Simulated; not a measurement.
# F16Cs4As4, r2SCAN: a self-consistent calculation at fixed positions

Program: an electronic-structure code (development build), plane waves with its own PAW datasets. The cell is strained, with displaced atoms. It was generated, and needn't be a real material.

## Input

Lengths are in Å, energies in eV and positions fractional. Keys for the starting density, mixing and convergence are left out.

```yaml
crystal:
  lattice:
    - [6.799307, 0.030073, 0.012143]
    - [0.044424, 9.863538, 0.090526]
    - [-3.253156, 0.058736, 7.915114]
  atoms:
    - { symbol: F, position: [0.547909, 0.472908, 0.719795] }
    - { symbol: F, position: [0.528104, 0.992422, 0.712257] }
    - { symbol: F, position: [0.455434, 0.228367, 0.282818] }
    - { symbol: F, position: [0.424711, 0.727824, 0.286437] }
    - { symbol: Cs, position: [0.06655, 0.397952, 0.773094] }
    - { symbol: Cs, position: [0.085279, 0.902431, 0.795845] }
    - { symbol: Cs, position: [0.908982, 0.140459, 0.20925] }
    - { symbol: Cs, position: [0.897181, 0.63618, 0.21704] }
    - { symbol: F, position: [0.515035, 0.172054, 0.868086] }
    - { symbol: F, position: [0.483044, 0.669583, 0.865074] }
    - { symbol: F, position: [0.53163, 0.440517, 0.134369] }
    - { symbol: F, position: [0.486936, 0.926378, 0.133418] }
    - { symbol: As, position: [0.501605, 0.17231, 0.681227] }
    - { symbol: As, position: [0.539588, 0.638656, 0.680801] }
    - { symbol: As, position: [0.436653, 0.373297, 0.321503] }
    - { symbol: As, position: [0.453415, 0.897067, 0.31946] }
    - { symbol: F, position: [0.82087, 0.138892, 0.805468] }
    - { symbol: F, position: [0.829654, 0.657633, 0.807042] }
    - { symbol: F, position: [0.169628, 0.404356, 0.180584] }
    - { symbol: F, position: [0.156313, 0.896493, 0.162914] }
    - { symbol: F, position: [0.2452, 0.121796, 0.575346] }
    - { symbol: F, position: [0.23613, 0.649917, 0.584113] }
    - { symbol: F, position: [0.784329, 0.370092, 0.411448] }
    - { symbol: F, position: [0.770295, 0.913824, 0.432949] }
kpoints:
  mp_grid: { grid: [3, 2, 3], shift: [0.5, 0.0, 0.5] }
magnetization:
  spin_polarized: false
scf:
  occupations: { method: fermi_dirac }
  lower_state_search: "off"
hamiltonian:
  pseudopotentials: { kind: paw }
  xc: r2scan
basis:
  ecutwfc: 500
```

## Result

- Free energy: -55168.8485 eV per cell, -2298.7020 eV per atom (its zero depends on the PAW datasets)
- Energy extrapolated to zero smearing: -55168.8485 eV per cell
- Valence electrons: 208
- k-points at the start of the run: 10
- Spin: not polarised

Electrons near each atom are the smooth valence density's integral over a sphere (radii in Å: F 0.96, Cs 1.40, As 1.40). The spheres may overlap, only waves up to 11 Å⁻¹ are summed, and the values aren't ionic charges.

| Atom | Electrons |
|---|---|
| F 1 | 6.85 |
| F 2 | 6.78 |
| F 3 | 7.06 |
| F 4 | 6.81 |
| Cs 5 | 6.67 |
| Cs 6 | 6.69 |
| Cs 7 | 6.68 |
| Cs 8 | 6.68 |
| F 9 | 6.95 |
| F 10 | 6.76 |
| F 11 | 6.67 |
| F 12 | 6.81 |
| As 13 | 16.36 |
| As 14 | 15.53 |
| As 15 | 16.12 |
| As 16 | 15.33 |
| F 17 | 6.72 |
| F 18 | 6.76 |
| F 19 | 6.78 |
| F 20 | 6.74 |
| F 21 | 6.83 |
| F 22 | 6.74 |
| F 23 | 6.69 |
| F 24 | 6.70 |

Long-wave Fourier components of the smooth valence density, as its integral over the cell times exp(-iG·r), in electrons:

| h k l | d, Å | Re | Im |
|---|---|---|---|
| 0 1 0 | 9.862 | 1.20 | -3.64 |
| 0 0 1 | 7.920 | -17.4 | 1.19 |
| 1 0 0 | 6.293 | -63.3 | -4.43 |
| 0 1 1 | 6.231 | -1.22 | 1.54 |
| 1 0 -1 | 6.202 | 30.5 | 4.45 |
| 0 1 -1 | 6.120 | 0.12 | 4.56 |
| 1 1 0 | 5.342 | 2.35 | 0.85 |
| 1 -1 0 | 5.269 | -1.64 | -6.02 |
| 1 1 -1 | 5.251 | 3.62 | -2.86 |
| 1 -1 -1 | 5.248 | -3.22 | -4.54 |
| 0 2 0 | 4.931 | -1.10 | -0.88 |
| 0 2 1 | 4.221 | 66.3 | -2.64 |
| 1 0 1 | 4.211 | -0.74 | -0.02 |
| 0 2 -1 | 4.152 | -59.5 | 2.51 |

This state isn't known to be the ground state.
